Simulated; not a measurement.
# Mn2Sr2Pb4, LDA: a self-consistent calculation at fixed positions

Program: an electronic-structure code (development build), plane waves with its own PAW datasets. The cell is a known structure type with other elements put in, at an estimated volume. It was generated, and needn't be a real material.

## Input

Lengths are in Å, energies in eV and positions fractional. Keys for the starting density, mixing and convergence are left out.

```yaml
crystal:
  lattice:
    - [0.0, 4.631666, 0.0]
    - [4.631666, 0.0, 0.0]
    - [2.315833, 2.315833, -11.695463]
  atoms:
    - { symbol: Mn, position: [0.75, 0.25, 0.5] }
    - { symbol: Mn, position: [0.25, 0.75, 0.5] }
    - { symbol: Sr, position: [0.1143, 0.1143, 0.7714] }
    - { symbol: Sr, position: [0.8857, 0.8857, 0.2286] }
    - { symbol: Pb, position: [0.3265, 0.3265, 0.347] }
    - { symbol: Pb, position: [0.6735, 0.6735, 0.653] }
    - { symbol: Pb, position: [0.5, 0.0, 0.0] }
    - { symbol: Pb, position: [0.0, 0.5, 0.0] }
kpoints:
  mp_grid: { grid: [4, 4, 2], shift: [0.0, 0.0, 0.5] }
magnetization:
  spin_polarized: false
scf:
  occupations: { method: fermi_dirac }
  lower_state_search: "off"
hamiltonian:
  pseudopotentials: { kind: paw }
  xc: lda
basis:
  ecutwfc: 420
```

## Result

- Free energy: -60976.7807 eV per cell, -7622.0976 eV per atom (its zero depends on the PAW datasets)
- Energy extrapolated to zero smearing: -60976.5215 eV per cell
- Valence electrons: 106
- k-points at the start of the run: 10
- Spin: not polarised

Electrons near each atom are the smooth valence density's integral over a sphere (radii in Å: Mn 1.40, Sr 1.40, Pb 1.40). The spheres may overlap, only waves up to 11 Å⁻¹ are summed, and the values aren't ionic charges.

| Atom | Electrons |
|---|---|
| Mn 1 | 13.98 |
| Mn 2 | 13.98 |
| Sr 3 | 7.99 |
| Sr 4 | 7.99 |
| Pb 5 | 12.10 |
| Pb 6 | 12.10 |
| Pb 7 | 12.05 |
| Pb 8 | 12.05 |

Long-wave Fourier components of the smooth valence density, as its integral over the cell times exp(-iG·r), in electrons:

| h k l | d, Å | Re | Im |
|---|---|---|---|
| 0 0 1 | 11.695 | -15.3 | 0.00 |
| 0 0 2 | 5.848 | 27.3 | 0.00 |
| 0 1 0 | 4.543 | 0.42 | 0.00 |
| 0 1 1 | 4.543 | 0.42 | 0.00 |
| 1 0 0 | 4.543 | 0.42 | 0.00 |
| 1 0 1 | 4.543 | 0.42 | 0.00 |
| 0 1 2 | 3.982 | 12.3 | 0.00 |
| 0 1 -1 | 3.982 | 12.3 | 0.00 |
| 1 0 2 | 3.982 | 12.3 | 0.00 |
| 1 0 -1 | 3.982 | 12.3 | 0.00 |
| 0 0 3 | 3.898 | 8.59 | 0.00 |
| 0 1 3 | 3.291 | -20.1 | 0.00 |
| 0 1 -2 | 3.291 | -20.1 | 0.00 |
| 1 0 3 | 3.291 | -20.1 | 0.00 |

This state isn't known to be the ground state.
